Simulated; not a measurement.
# ReCu2Cl6, a composed functional: a self-consistent calculation at fixed positions

Program: an electronic-structure code (development build), plane waves with its own PAW datasets. The cell is a known structure type with other elements put in, at an estimated volume. It was generated, and needn't be a real material.

## Input

Lengths are in Å, energies in eV and positions fractional. Keys for the starting density, mixing and convergence are left out.

```yaml
crystal:
  lattice:
    - [6.413485, 0.0, 0.0]
    - [-3.206742, 5.554246, 0.0]
    - [-3.206742, 1.851415, 5.441407]
  atoms:
    - { symbol: Re, position: [0.5, 0.5, 0.5001] }
    - { symbol: Cu, position: [0.7657, 0.2343, 0.297] }
    - { symbol: Cu, position: [0.2343, 0.7657, 0.703] }
    - { symbol: Cl, position: [0.37217, 0.26833, 0.25641] }
    - { symbol: Cl, position: [0.73167, 0.84743, 0.25641] }
    - { symbol: Cl, position: [0.15257, 0.62783, 0.25641] }
    - { symbol: Cl, position: [0.62783, 0.73167, 0.74359] }
    - { symbol: Cl, position: [0.26833, 0.15257, 0.74359] }
    - { symbol: Cl, position: [0.84743, 0.37217, 0.74359] }
kpoints:
  mp_grid: { grid: [2, 2, 2], shift: [0, 0, 0] }
magnetization:
  spin_polarized: false
scf:
  occupations: { method: fermi_dirac }
hamiltonian:
  pseudopotentials: { kind: paw }
  xc: { preset: r2scan0, exx: 0.138 }
basis:
  ecutwfc: 500
```

## Result

The hybrid ran on the mesh above. Its free energy and density were then corrected to a 4×4×4 mesh, by adding the change that an r2SCAN run showed between the two meshes.

- Free energy: -30643.7278 eV per cell, -3404.8586 eV per atom (its zero depends on the PAW datasets)
- Valence electrons: 95
- k-points at the start of the run: 8
- Spin: not polarised

Electrons near each atom are the smooth valence density's integral over a sphere (radii in Å: Re 1.40, Cu 1.40, Cl 1.28). The spheres may overlap, only waves up to 11 Å⁻¹ are summed, and the values aren't ionic charges.

| Atom | Electrons |
|---|---|
| Re 1 | 13.93 |
| Cu 2 | 18.07 |
| Cu 3 | 18.07 |
| Cl 4 | 6.30 |
| Cl 5 | 6.30 |
| Cl 6 | 6.30 |
| Cl 7 | 6.30 |
| Cl 8 | 6.30 |
| Cl 9 | 6.30 |

Long-wave Fourier components of the smooth valence density, as its integral over the cell times exp(-iG·r), in electrons:

| h k l | d, Å | Re | Im |
|---|---|---|---|
| 0 0 1 | 5.441 | -23.5 | 0.01 |
| 0 1 0 | 5.258 | -11.2 | 0.00 |
| 1 0 0 | 5.258 | -11.2 | 0.00 |
| 1 -1 -1 | 5.258 | -11.2 | -0.01 |
| 0 1 1 | 4.592 | -15.8 | -0.01 |
| 1 0 -1 | 4.592 | -15.8 | 0.01 |
| 1 -1 0 | 4.592 | -15.8 | 0.00 |
| 0 1 -1 | 3.289 | 32.6 | 0.01 |
| 1 0 1 | 3.289 | 32.6 | -0.01 |
| 1 -1 -2 | 3.289 | 32.6 | 0.01 |
| 1 1 0 | 3.207 | 28.6 | 0.00 |
| 1 -2 -1 | 3.207 | 28.6 | 0.01 |
| 2 -1 -1 | 3.207 | 28.6 | 0.01 |
| 0 1 2 | 2.815 | 7.03 | 0.01 |

This state isn't known to be the ground state.
